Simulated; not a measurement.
# Pb2CuTeF6, PBE +U: a self-consistent calculation at fixed positions

Program: an electronic-structure code (development build), plane waves with its own PAW datasets. The cell is a known structure type with other elements put in, at an estimated volume. It was generated, and needn't be a real material.

## Input

Lengths are in Å, energies in eV and positions fractional. Keys for the starting density, mixing and convergence are left out.

```yaml
crystal:
  lattice:
    - [-2.9892101, 2.9892101, 4.22611222]
    - [2.9892101, -2.9892101, 4.22611222]
    - [2.9892101, 2.9892101, -4.22611222]
  atoms:
    - { symbol: Pb, position: [0.25, 0.75, 0.5] }
    - { symbol: Pb, position: [0.75, 0.25, 0.5] }
    - { symbol: Cu, position: [0.0, 0.0, 0.0], spin: 1.0 }
    - { symbol: Te, position: [0.5, 0.5, 0.0] }
    - { symbol: F, position: [0.26145, 0.26145, 0.5229] }
    - { symbol: F, position: [0.26145, 0.73855, 0.0] }
    - { symbol: F, position: [0.73855, 0.73855, 0.4771] }
    - { symbol: F, position: [0.73855, 0.26145, 0.0] }
    - { symbol: F, position: [0.2596, 0.2596, 0.0] }
    - { symbol: F, position: [0.7404, 0.7404, 0.0] }
kpoints:
  mp_grid: { grid: [4, 4, 4], shift: [0.0, 0.0, 0.0] }
magnetization:
  spin_polarized: true
scf:
  occupations: { method: cold, width: 0.0592 }
hamiltonian:
  pseudopotentials: { kind: paw }
  xc: pbe
  hubbard:
    projectors: all-electron-ortho-atomic
    sites:
      - { species: Cu, l: d, u_eff: 6.85 }
      - { species: F, l: p, u_eff: 0.0 }
    v: [{ species: [Cu, F], l: [d, p], v: 1.21, r_cut: 2.633 }]
basis:
  ecutwfc: 420
```

## Result

- Free energy: -42261.5316 eV per cell, -4226.1532 eV per atom (its zero depends on the PAW datasets)
- Energy extrapolated to zero smearing: -42261.5311 eV per cell
- Valence electrons: 105
- k-points at the start of the run: 36 (the crystal's symmetry wasn't imposed)
- Spin: collinear, with every site's spin moment under 0.01 μB

Electrons near each atom are the smooth valence density's integral over a sphere (radii in Å: Pb 1.40, Cu 1.40, Te 1.40, F 0.96). The spheres may overlap, only waves up to 11 Å⁻¹ are summed, and the values aren't ionic charges.

| Atom | Electrons |
|---|---|
| Pb 1 | 11.84 |
| Pb 2 | 11.84 |
| Cu 3 | 18.37 |
| Te 4 | 14.54 |
| F 5 | 6.72 |
| F 6 | 6.72 |
| F 7 | 6.72 |
| F 8 | 6.72 |
| F 9 | 6.72 |
| F 10 | 6.72 |

Long-wave Fourier components of the smooth valence density, as its integral over the cell times exp(-iG·r), in electrons:

| h k l | d, Å | Re | Im |
|---|---|---|---|
| 0 1 0 | 4.881 | 2.03 | 0.00 |
| 0 1 -1 | 4.881 | 2.03 | 0.00 |
| 1 0 0 | 4.881 | 2.03 | 0.00 |
| 1 0 -1 | 4.881 | 2.03 | 0.00 |
| 0 0 1 | 4.227 | 20.9 | 0.00 |
| 1 -1 0 | 4.227 | 20.9 | 0.00 |
| 1 1 -1 | 4.226 | 20.9 | 0.00 |
| 1 -1 1 | 2.989 | 28.0 | 0.00 |
| 1 -1 -1 | 2.989 | 28.0 | 0.00 |
| 0 2 -1 | 2.989 | 27.9 | 0.00 |
| 1 1 0 | 2.989 | 27.9 | 0.00 |
| 1 1 -2 | 2.989 | 27.9 | 0.00 |
| 2 0 -1 | 2.989 | 27.9 | 0.00 |
| 0 1 -2 | 2.549 | 6.36 | 0.00 |

This state isn't known to be the ground state.
